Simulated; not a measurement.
# Sb4Er2, PBE0: a self-consistent calculation at fixed positions

Program: an electronic-structure code (development build), plane waves with its own PAW datasets. The cell is a known structure type with other elements put in, at an estimated volume. It was generated, and needn't be a real material.

## Input

Lengths are in Å, energies in eV and positions fractional. Keys for the starting density, mixing and convergence are left out.

```yaml
crystal:
  lattice:
    - [4.329958, 0.0, 0.0]
    - [0.0, 4.329958, 0.0]
    - [0.0, 0.0, 9.12345]
  atoms:
    - { symbol: Sb, position: [0.0, 0.0, 0.0] }
    - { symbol: Sb, position: [0.5, 0.5, 0.0] }
    - { symbol: Er, position: [0.0, 0.5, 0.275], spin: 3.0 }
    - { symbol: Er, position: [0.5, 0.0, 0.725], spin: -3.0 }
    - { symbol: Sb, position: [0.0, 0.5, 0.637] }
    - { symbol: Sb, position: [0.5, 0.0, 0.363] }
kpoints:
  mp_grid: { grid: [4, 4, 2], shift: [0, 0, 0] }
magnetization:
  spin_polarized: true
scf:
  occupations: { method: fermi_dirac, width: 0.0429 }
hamiltonian:
  pseudopotentials: { kind: paw }
  xc: pbe0
basis:
  ecutwfc: 420
```

## Result

- Free energy: -50126.2687 eV per cell, -8354.3781 eV per atom (its zero depends on the PAW datasets)
- Energy extrapolated to zero smearing: -50126.2684 eV per cell
- Valence electrons: 104
- k-points at the start of the run: 12
- Spin: collinear
- Total spin moment of the cell: about 0.1 μB

Electrons near each atom are the smooth valence density's integral over a sphere (radii in Å: Sb 1.40, Er 1.40). The spheres may overlap, only waves up to 11 Å⁻¹ are summed, and the values aren't ionic charges. The spin moments are the program's own, from other spheres that don't overlap.

| Atom | Electrons | Spin moment, μB |
|---|---|---|
| Sb 1 | 13.08 | 0.02 |
| Sb 2 | 13.08 | 0.00 |
| Er 3 | 19.70 | 3.07 |
| Er 4 | 19.70 | -3.05 |
| Sb 5 | 13.11 | 0.12 |
| Sb 6 | 13.11 | -0.08 |

Long-wave Fourier components of the smooth valence density, as the integral over the cell of the density times exp(-iG·r), in electrons:

| h k l | d, Å | Re | Im |
|---|---|---|---|
| 0 0 1 | 9.123 | 3.16 | 0.00 |
| 0 0 2 | 4.562 | -14.0 | 0.00 |
| 0 1 1 | 3.912 | 0.00 | 16.4 |
| 0 1 -1 | 3.912 | 0.00 | -16.4 |
| 1 0 1 | 3.912 | 0.00 | -16.4 |
| 1 0 -1 | 3.912 | 0.00 | 16.4 |
| 0 1 2 | 3.140 | 0.00 | 9.18 |
| 0 1 -2 | 3.140 | 0.00 | -9.18 |
| 1 0 2 | 3.140 | 0.00 | -9.21 |
| 1 0 -2 | 3.140 | 0.00 | 9.21 |
| 1 1 0 | 3.062 | -28.8 | 0.00 |
| 1 -1 0 | 3.062 | -28.8 | 0.00 |
| 0 0 3 | 3.041 | 46.1 | 0.00 |
| 1 1 1 | 2.903 | 32.7 | 0.00 |

This state isn't known to be the ground state. A hybrid can settle in a wrong state on a partly filled d or f shell, so these values are doubtful.
